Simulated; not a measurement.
# Tb4Pd4Y2, r2SCAN: a self-consistent calculation at fixed positions

Program: an electronic-structure code (development build), plane waves with its own PAW datasets. The cell is a known structure type with other elements put in, at an estimated volume. It was generated, and needn't be a real material.

## Input

Lengths are in Å, energies in eV and positions fractional. Keys for the starting density, mixing and convergence are left out.

```yaml
crystal:
  lattice:
    - [7.638175, 0.0, 0.0]
    - [0.0, 7.638175, 0.0]
    - [0.0, 0.0, 3.634941]
  atoms:
    - { symbol: Tb, position: [0.1744, 0.6744, 0.5] }
    - { symbol: Tb, position: [0.3256, 0.1744, 0.5] }
    - { symbol: Tb, position: [0.8256, 0.3256, 0.5] }
    - { symbol: Tb, position: [0.6744, 0.8256, 0.5] }
    - { symbol: Pd, position: [0.3763, 0.8763, 0.0] }
    - { symbol: Pd, position: [0.1237, 0.3763, 0.0] }
    - { symbol: Pd, position: [0.6237, 0.1237, 0.0] }
    - { symbol: Pd, position: [0.8763, 0.6237, 0.0] }
    - { symbol: "Y", position: [0.0, 0.0, 0.0] }
    - { symbol: "Y", position: [0.5, 0.5, 0.0] }
kpoints:
  mp_grid: { grid: [3, 3, 5], shift: [0.5, 0.5, 0.0] }
magnetization:
  spin_polarized: false
scf:
  occupations: { method: fermi_dirac }
hamiltonian:
  pseudopotentials: { kind: paw }
  xc: r2scan
basis:
  ecutwfc: 500
```

## Result

- Free energy: -75473.6075 eV per cell, -7547.3607 eV per atom (its zero depends on the PAW datasets)
- Energy extrapolated to zero smearing: -75473.3299 eV per cell
- Valence electrons: 170
- k-points at the start of the run: 23 (the crystal's symmetry wasn't imposed)
- Spin: not polarised

Electrons near each atom are the smooth valence density's integral over a sphere (radii in Å: Tb 1.40, Pd 1.40, Y 1.40). The spheres may overlap, only waves up to 11 Å⁻¹ are summed, and the values aren't ionic charges.

| Atom | Electrons |
|---|---|
| Tb 1 | 16.97 |
| Tb 2 | 16.97 |
| Tb 3 | 16.97 |
| Tb 4 | 16.97 |
| Pd 5 | 17.53 |
| Pd 6 | 17.54 |
| Pd 7 | 17.53 |
| Pd 8 | 17.53 |
| Y 9 | 9.00 |
| Y 10 | 9.00 |

Long-wave Fourier components of the smooth valence density, as its integral over the cell times exp(-iG·r), in electrons:

| h k l | d, Å | Re | Im |
|---|---|---|---|
| 1 1 0 | 5.401 | -28.2 | 0.00 |
| 1 -1 0 | 5.401 | -28.2 | 0.00 |
| 0 2 0 | 3.819 | -17.5 | 0.01 |
| 2 0 0 | 3.819 | -17.5 | -0.01 |
| 0 0 1 | 3.635 | 13.2 | 0.00 |
| 1 2 0 | 3.416 | -0.76 | 0.00 |
| 1 -2 0 | 3.416 | 0.76 | 0.00 |
| 2 1 0 | 3.416 | 0.76 | 0.00 |
| 2 -1 0 | 3.416 | -0.76 | 0.00 |
| 1 1 1 | 3.016 | -3.62 | 0.00 |
| 1 1 -1 | 3.016 | -3.62 | 0.00 |
| 1 -1 1 | 3.016 | -3.62 | 0.01 |
| 1 -1 -1 | 3.016 | -3.62 | 0.01 |
| 2 2 0 | 2.700 | 23.5 | 0.00 |

This state isn't known to be the ground state.
